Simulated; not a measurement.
# Cu2Ga2S4, r2SCAN: a self-consistent calculation at fixed positions

Program: an electronic-structure code (development build), plane waves with its own PAW datasets. The cell matches entry 9009928 of the Crystallography Open Database, at 1.015 times its volume per atom.

## Input

Lengths are in Å, energies in eV and positions fractional. Keys for the starting density, mixing and convergence are left out.

```yaml
crystal:
  lattice:
    - [0.0, 5.377732, 0.0]
    - [5.377732, 0.0, 0.0]
    - [2.688866, 2.688866, -5.266178]
  atoms:
    - { symbol: Cu, position: [0.0, 0.0, 0.0] }
    - { symbol: Cu, position: [0.75, 0.25, 0.5] }
    - { symbol: Ga, position: [0.5, 0.5, 0.0] }
    - { symbol: Ga, position: [0.25, 0.75, 0.5] }
    - { symbol: S, position: [0.375, 0.397, 0.75] }
    - { symbol: S, position: [0.603, 0.125, 0.25] }
    - { symbol: S, position: [0.875, 0.853, 0.75] }
    - { symbol: S, position: [0.147, 0.625, 0.25] }
kpoints:
  mp_grid: { grid: [4, 4, 4], shift: [0.0, 0.0, 0.5] }
magnetization:
  spin_polarized: false
scf:
  occupations: { method: fermi_dirac }
  lower_state_search: "off"
hamiltonian:
  pseudopotentials: { kind: paw }
  xc: r2scan
basis:
  ecutwfc: 500
```

## Result

- Free energy: -24471.6840 eV per cell, -3058.9605 eV per atom (its zero depends on the PAW datasets)
- Energy extrapolated to zero smearing: -24471.6840 eV per cell
- Valence electrons: 88
- k-points at the start of the run: 11
- Spin: not polarised

Electrons near each atom are the smooth valence density's integral over a sphere (radii in Å: Cu 1.40, Ga 1.40, S 1.32). The spheres may overlap, only waves up to 11 Å⁻¹ are summed, and the values aren't ionic charges.

| Atom | Electrons |
|---|---|
| Cu 1 | 18.57 |
| Cu 2 | 18.57 |
| Ga 3 | 12.49 |
| Ga 4 | 12.49 |
| S 5 | 5.51 |
| S 6 | 5.51 |
| S 7 | 5.51 |
| S 8 | 5.51 |

Long-wave Fourier components of the smooth valence density, as its integral over the cell times exp(-iG·r), in electrons:

| h k l | d, Å | Re | Im |
|---|---|---|---|
| 0 1 0 | 4.790 | 5.19 | -5.19 |
| 0 1 1 | 4.790 | 5.19 | 5.19 |
| 1 0 0 | 4.790 | 5.19 | 5.19 |
| 1 0 1 | 4.790 | 5.19 | -5.19 |
| 1 1 0 | 3.083 | 47.8 | 10.9 |
| 1 1 2 | 3.083 | 47.8 | -10.9 |
| 1 -1 1 | 3.083 | 47.8 | 10.9 |
| 1 -1 -1 | 3.083 | 47.8 | -10.9 |
| 0 1 2 | 2.940 | 6.11 | -6.11 |
| 0 1 -1 | 2.940 | 6.11 | 6.11 |
| 1 0 2 | 2.940 | 6.11 | 6.11 |
| 1 0 -1 | 2.940 | 6.11 | -6.11 |
| 0 2 1 | 2.689 | 36.4 | 0.00 |
| 2 0 1 | 2.689 | 36.4 | 0.00 |

This state isn't known to be the ground state.
